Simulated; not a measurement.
# Cu4Sb2, PBEsol: a self-consistent calculation at fixed positions

Program: an electronic-structure code (development build), plane waves with its own PAW datasets. The cell is strained, with displaced atoms. It was generated, and needn't be a real material.

## Input

Lengths are in Å, energies in eV and positions fractional. Keys for the starting density, mixing and convergence are left out.

```yaml
crystal:
  lattice:
    - [3.920704, -0.054826, 0.047252]
    - [-0.054826, 4.064002, -0.059039]
    - [0.0721, -0.090085, 6.021725]
  atoms:
    - { symbol: Cu, position: [0.018147, 0.02129, 0.993246] }
    - { symbol: Cu, position: [0.485803, 0.49923, 0.009221] }
    - { symbol: Sb, position: [0.488876, 0.998936, 0.705314] }
    - { symbol: Sb, position: [0.005115, 0.501733, 0.302294] }
    - { symbol: Cu, position: [0.512847, 0.026491, 0.264183] }
    - { symbol: Cu, position: [0.982401, 0.514955, 0.726103] }
kpoints:
  mp_grid: { grid: [5, 5, 3], shift: [0.0, 0.0, 0.0] }
magnetization:
  spin_polarized: false
scf:
  occupations: { method: fermi_dirac }
  lower_state_search: "off"
hamiltonian:
  pseudopotentials: { kind: paw }
  xc: pbesol
basis:
  ecutwfc: 420
```

## Result

- Free energy: -39171.1240 eV per cell, -6528.5207 eV per atom (its zero depends on the PAW datasets)
- Energy extrapolated to zero smearing: -39171.0954 eV per cell
- Valence electrons: 106
- k-points at the start of the run: 38
- Spin: not polarised

Electrons near each atom are the smooth valence density's integral over a sphere (radii in Å: Cu 1.40, Sb 1.40). The spheres may overlap, only waves up to 11 Å⁻¹ are summed, and the values aren't ionic charges.

| Atom | Electrons |
|---|---|
| Cu 1 | 18.80 |
| Cu 2 | 18.78 |
| Sb 3 | 13.20 |
| Sb 4 | 13.22 |
| Cu 5 | 18.66 |
| Cu 6 | 18.66 |

Long-wave Fourier components of the smooth valence density, as its integral over the cell times exp(-iG·r), in electrons:

| h k l | d, Å | Re | Im |
|---|---|---|---|
| 0 0 1 | 6.019 | 23.3 | -0.22 |
| 0 1 0 | 4.061 | -0.30 | -3.23 |
| 1 0 0 | 3.919 | -0.07 | -1.28 |
| 0 1 -1 | 3.413 | 5.11 | 7.84 |
| 0 1 1 | 3.322 | -2.56 | -12.2 |
| 1 0 1 | 3.320 | -1.47 | 10.1 |
| 1 0 -1 | 3.249 | -1.28 | -16.5 |
| 0 0 2 | 3.009 | -13.8 | -1.50 |
| 1 -1 0 | 2.859 | -16.7 | -3.00 |
| 1 1 0 | 2.783 | -16.6 | 0.81 |
| 1 -1 1 | 2.621 | 37.3 | 2.04 |
| 1 -1 -1 | 2.546 | 32.1 | 1.95 |
| 1 1 -1 | 2.529 | 29.2 | -1.60 |
| 1 1 1 | 2.523 | 38.3 | -2.84 |

This state isn't known to be the ground state.
